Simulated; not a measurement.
# P10Ag2, r2SCAN: a self-consistent calculation at fixed positions

Program: an electronic-structure code (development build), plane waves with its own PAW datasets. The cell is a known structure type with other elements put in, at an estimated volume. It was generated, and needn't be a real material.

## Input

Lengths are in Å, energies in eV and positions fractional. Keys for the starting density, mixing and convergence are left out.

```yaml
crystal:
  lattice:
    - [4.696456, 0.0, 0.0]
    - [0.0, 9.196044, 0.0]
    - [-1.302131, 0.0, 5.107337]
  atoms:
    - { symbol: P, position: [0.8804, 0.0901, 0.5395] }
    - { symbol: P, position: [0.1196, 0.5901, 0.4605] }
    - { symbol: P, position: [0.1196, 0.9099, 0.4605] }
    - { symbol: P, position: [0.8804, 0.4099, 0.5395] }
    - { symbol: Ag, position: [0.4673, 0.25, 0.13389] }
    - { symbol: Ag, position: [0.5327, 0.75, 0.86611] }
    - { symbol: P, position: [0.7918, 0.03809, 0.8947] }
    - { symbol: P, position: [0.2082, 0.53809, 0.1053] }
    - { symbol: P, position: [0.2082, 0.96191, 0.1053] }
    - { symbol: P, position: [0.7918, 0.46191, 0.8947] }
    - { symbol: P, position: [0.2113, 0.25, 0.5806] }
    - { symbol: P, position: [0.7887, 0.75, 0.4194] }
kpoints:
  mp_grid: { grid: [4, 2, 4], shift: [0.0, 0.5, 0.0] }
magnetization:
  spin_polarized: false
scf:
  occupations: { method: fermi_dirac }
  lower_state_search: "off"
hamiltonian:
  pseudopotentials: { kind: paw }
  xc: r2scan
basis:
  ecutwfc: 500
```

## Result

- Free energy: -22795.8468 eV per cell, -1899.6539 eV per atom (its zero depends on the PAW datasets)
- Energy extrapolated to zero smearing: -22795.7671 eV per cell
- Valence electrons: 88
- k-points at the start of the run: 10
- Spin: not polarised

Electrons near each atom are the smooth valence density's integral over a sphere (radii in Å: P 1.39, Ag 1.40). The spheres may overlap, only waves up to 11 Å⁻¹ are summed, and the values aren't ionic charges.

| Atom | Electrons |
|---|---|
| P 1 | 5.20 |
| P 2 | 5.20 |
| P 3 | 5.20 |
| P 4 | 5.20 |
| Ag 5 | 17.90 |
| Ag 6 | 17.90 |
| P 7 | 4.80 |
| P 8 | 4.80 |
| P 9 | 4.80 |
| P 10 | 4.80 |
| P 11 | 4.81 |
| P 12 | 4.81 |

Long-wave Fourier components of the smooth valence density, as its integral over the cell times exp(-iG·r), in electrons:

| h k l | d, Å | Re | Im |
|---|---|---|---|
| 0 0 1 | 5.107 | 13.2 | 0.00 |
| 0 2 0 | 4.598 | -21.2 | 0.00 |
| 1 0 0 | 4.551 | -16.7 | 0.00 |
| 0 1 1 | 4.465 | -16.8 | 0.00 |
| 0 1 -1 | 4.465 | 16.8 | 0.00 |
| 1 1 0 | 4.079 | -4.95 | 0.00 |
| 1 -1 0 | 4.079 | 4.95 | 0.00 |
| 1 0 -1 | 3.911 | -15.7 | 0.00 |
| 1 1 -1 | 3.599 | -24.0 | 0.00 |
| 1 -1 -1 | 3.599 | 24.0 | 0.00 |
| 0 2 1 | 3.417 | -11.8 | 0.00 |
| 0 2 -1 | 3.417 | -11.8 | 0.00 |
| 1 2 0 | 3.235 | 29.5 | 0.00 |
| 1 -2 0 | 3.235 | 29.5 | 0.00 |

This state isn't known to be the ground state.
